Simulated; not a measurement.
# Y2Se6Ag2Ba2, PBE: a self-consistent calculation at fixed positions

Program: an electronic-structure code (development build), plane waves with its own PAW datasets. The cell matches entry 1509225 of the Crystallography Open Database, at 0.995 times its volume per atom.

## Input

Lengths are in Å, energies in eV and positions fractional. Keys for the starting density, mixing and convergence are left out.

```yaml
crystal:
  lattice:
    - [4.231805, 0.0, 0.0]
    - [2.115902, -7.003092, 0.0]
    - [0.0, 0.0, -10.617946]
  atoms:
    - { symbol: "Y", position: [0.0, 0.0, 0.0] }
    - { symbol: "Y", position: [0.0, 0.0, 0.5] }
    - { symbol: Se, position: [0.63717, 0.72566, 0.95087] }
    - { symbol: Se, position: [0.36283, 0.27434, 0.45087] }
    - { symbol: Se, position: [0.36283, 0.27434, 0.04913] }
    - { symbol: Se, position: [0.63717, 0.72566, 0.54913] }
    - { symbol: Ag, position: [0.53155, 0.9369, 0.75] }
    - { symbol: Ag, position: [0.46845, 0.0631, 0.25] }
    - { symbol: Se, position: [0.0787, 0.8426, 0.25] }
    - { symbol: Se, position: [0.9213, 0.1574, 0.75] }
    - { symbol: Ba, position: [0.24967, 0.50066, 0.75] }
    - { symbol: Ba, position: [0.75033, 0.49934, 0.25] }
kpoints:
  mp_grid: { grid: [5, 3, 2], shift: [0.5, 0.5, 0.5] }
magnetization:
  spin_polarized: false
scf:
  occupations: { method: fermi_dirac }
  lower_state_search: "off"
hamiltonian:
  pseudopotentials: { kind: paw }
  xc: pbe
basis:
  ecutwfc: 420
```

## Result

- Free energy: -67610.7403 eV per cell, -5634.2284 eV per atom (its zero depends on the PAW datasets)
- Energy extrapolated to zero smearing: -67610.7402 eV per cell
- Valence electrons: 176
- k-points at the start of the run: 8
- Spin: not polarised

Electrons near each atom are the smooth valence density's integral over a sphere (radii in Å: Y 1.40, Se 1.40, Ag 1.40, Ba 1.40). The spheres may overlap, only waves up to 11 Å⁻¹ are summed, and the values aren't ionic charges.

| Atom | Electrons |
|---|---|
| Y 1 | 8.78 |
| Y 2 | 8.78 |
| Se 3 | 15.11 |
| Se 4 | 15.11 |
| Se 5 | 15.11 |
| Se 6 | 15.11 |
| Ag 7 | 18.20 |
| Ag 8 | 18.20 |
| Se 9 | 15.20 |
| Se 10 | 15.20 |
| Ba 11 | 7.36 |
| Ba 12 | 7.36 |

Long-wave Fourier components of the smooth valence density, as its integral over the cell times exp(-iG·r), in electrons:

| h k l | d, Å | Re | Im |
|---|---|---|---|
| 0 1 0 | 7.003 | 42.2 | 0.00 |
| 0 1 1 | 5.846 | -6.35 | 0.00 |
| 0 1 -1 | 5.846 | 6.35 | 0.00 |
| 0 0 2 | 5.309 | -12.1 | 0.00 |
| 0 1 2 | 4.231 | -23.7 | 0.00 |
| 0 1 -2 | 4.231 | -23.7 | 0.00 |
| 1 0 0 | 4.051 | -26.5 | 0.00 |
| 1 1 0 | 4.051 | -26.5 | 0.00 |
| 1 0 1 | 3.785 | -19.4 | 0.00 |
| 1 0 -1 | 3.785 | 19.4 | 0.00 |
| 1 1 1 | 3.785 | 19.4 | 0.00 |
| 1 1 -1 | 3.785 | -19.4 | 0.00 |
| 0 2 0 | 3.502 | -14.8 | 0.00 |
| 0 2 1 | 3.325 | 6.51 | 0.00 |

This state isn't known to be the ground state.
